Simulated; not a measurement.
# B4Au4, PBE: a self-consistent calculation at fixed positions

Program: an electronic-structure code (development build), plane waves with its own PAW datasets. The cell is a known structure type with other elements put in, at an estimated volume. It was generated, and needn't be a real material.

## Input

Lengths are in Å, energies in eV and positions fractional. Keys for the starting density, mixing and convergence are left out.

```yaml
crystal:
  lattice:
    - [5.969237, 0.0, 0.0]
    - [0.0, 3.196118, 0.0]
    - [0.0, 0.0, 4.450088]
  atoms:
    - { symbol: B, position: [0.031, 0.25, 0.614] }
    - { symbol: B, position: [0.469, 0.75, 0.114] }
    - { symbol: B, position: [0.531, 0.25, 0.886] }
    - { symbol: B, position: [0.969, 0.75, 0.386] }
    - { symbol: Au, position: [0.18, 0.25, 0.125] }
    - { symbol: Au, position: [0.32, 0.75, 0.625] }
    - { symbol: Au, position: [0.68, 0.25, 0.375] }
    - { symbol: Au, position: [0.82, 0.75, 0.875] }
kpoints:
  mp_grid: { grid: [3, 6, 4], shift: [0.0, 0.5, 0.5] }
magnetization:
  spin_polarized: false
scf:
  occupations: { method: cold, width: 0.0693 }
  lower_state_search: "off"
hamiltonian:
  pseudopotentials: { kind: paw }
  xc: pbe
basis:
  ecutwfc: 420
```

## Result

- Free energy: -53211.8520 eV per cell, -6651.4815 eV per atom (its zero depends on the PAW datasets)
- Energy extrapolated to zero smearing: -53211.8502 eV per cell
- Valence electrons: 88
- k-points at the start of the run: 12
- Spin: not polarised

Electrons near each atom are the smooth valence density's integral over a sphere (radii in Å: B 1.15, Au 1.40). The spheres may overlap, only waves up to 11 Å⁻¹ are summed, and the values aren't ionic charges.

| Atom | Electrons |
|---|---|
| B 1 | 3.06 |
| B 2 | 3.06 |
| B 3 | 3.06 |
| B 4 | 3.06 |
| Au 5 | 18.25 |
| Au 6 | 18.25 |
| Au 7 | 18.25 |
| Au 8 | 18.25 |

Long-wave Fourier components of the smooth valence density, as its integral over the cell times exp(-iG·r), in electrons:

| h k l | d, Å | Re | Im |
|---|---|---|---|
| 1 0 1 | 3.568 | 11.0 | 0.00 |
| 1 0 -1 | 3.568 | 11.0 | 0.00 |
| 2 0 0 | 2.985 | -24.6 | 0.00 |
| 0 1 1 | 2.596 | -26.0 | 0.00 |
| 0 1 -1 | 2.596 | 26.0 | 0.00 |
| 2 0 1 | 2.479 | -20.0 | 0.00 |
| 2 0 -1 | 2.479 | 20.0 | 0.00 |
| 1 1 1 | 2.381 | -22.9 | 0.00 |
| 1 1 -1 | 2.381 | -22.9 | 0.00 |
| 1 -1 1 | 2.381 | 22.9 | 0.00 |
| 1 -1 -1 | 2.381 | 22.9 | 0.00 |
| 0 0 2 | 2.225 | 0.54 | 0.00 |
| 2 1 0 | 2.181 | -25.9 | 0.00 |
| 2 -1 0 | 2.181 | 25.9 | 0.00 |

This state isn't known to be the ground state.
